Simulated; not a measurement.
# F6AuO2, r2SCAN: a self-consistent calculation at fixed positions

Program: an electronic-structure code (development build), plane waves with its own PAW datasets. The cell is a slab in vacuum. It was generated, and needn't be a real material.

## Input

Lengths are in Å, energies in eV and positions fractional. Keys for the starting density, mixing and convergence are left out.

```yaml
crystal:
  lattice:
    - [4.870549, 0.0, 0.0]
    - [-0.882212, 7.797703, 0.0]
    - [0.0, 0.0, 19.4362299]
  atoms:
    - { symbol: F, position: [0.082293, 0.375611, 0.43732761] }
    - { symbol: F, position: [0.892076, 0.782484, 0.45739087] }
    - { symbol: F, position: [0.211741, 0.198601, 0.55286178] }
    - { symbol: F, position: [0.646663, 0.450366, 0.5028874] }
    - { symbol: Au, position: [0.942739, 0.322304, 0.53141331] }
    - { symbol: O, position: [0.474922, 0.771366, 0.5265412] }
    - { symbol: O, position: [0.380547, 0.885196, 0.52961521] }
    - { symbol: F, position: [0.130367, 0.531553, 0.56267239] }
    - { symbol: F, position: [0.731721, 0.123421, 0.4922251] }
kpoints:
  mp_grid: { grid: [4, 3, 1], shift: [0.5, 0.0, 0.0] }
magnetization:
  spin_polarized: false
scf:
  occupations: { method: fermi_dirac, width: 0.0186 }
  lower_state_search: "off"
hamiltonian:
  pseudopotentials: { kind: paw }
  xc: r2scan
efield:
  axis: 3
  dipole_correction: true
basis:
  ecutwfc: 500
```

## Result

- Free energy: -19138.1199 eV per cell, -2126.4578 eV per atom (its zero depends on the PAW datasets)
- Energy extrapolated to zero smearing: -19138.1094 eV per cell
- Valence electrons: 73
- k-points at the start of the run: 6
- Spin: not polarised

Electrons near each atom are the smooth valence density's integral over a sphere (radii in Å: F 0.96, Au 1.40, O 0.95). The spheres may overlap, only waves up to 11 Å⁻¹ are summed, and the values aren't ionic charges.

| Atom | Electrons |
|---|---|
| F 1 | 6.53 |
| F 2 | 6.42 |
| F 3 | 6.81 |
| F 4 | 6.67 |
| Au 5 | 18.65 |
| O 6 | 6.34 |
| O 7 | 6.36 |
| F 8 | 6.70 |
| F 9 | 6.66 |

Long-wave Fourier components of the smooth valence density, as the integral over the cell of the density times exp(-iG·r), in electrons:

| h k l | d, Å | Re | Im |
|---|---|---|---|
| 0 0 1 | 19.436 | -70.1 | 5.79 |
| 0 0 2 | 9.718 | 61.9 | -10.9 |
| 0 1 0 | 7.798 | -12.3 | -16.3 |
| 0 1 1 | 7.237 | 14.1 | 14.3 |
| 0 1 -1 | 7.237 | 8.65 | 17.0 |
| 0 0 3 | 6.479 | -49.7 | 14.8 |
| 0 1 2 | 6.082 | -14.1 | -11.1 |
| 0 1 -2 | 6.082 | -3.70 | -16.1 |
| 0 1 3 | 4.983 | 12.7 | 7.42 |
| 0 1 -3 | 4.983 | -1.83 | 14.1 |
| 0 0 4 | 4.859 | 35.6 | -17.1 |
| 1 0 0 | 4.840 | 17.3 | 2.56 |
| 1 0 1 | 4.696 | -12.2 | -3.34 |
| 1 0 -1 | 4.696 | -19.7 | -3.24 |

This state isn't known to be the ground state.
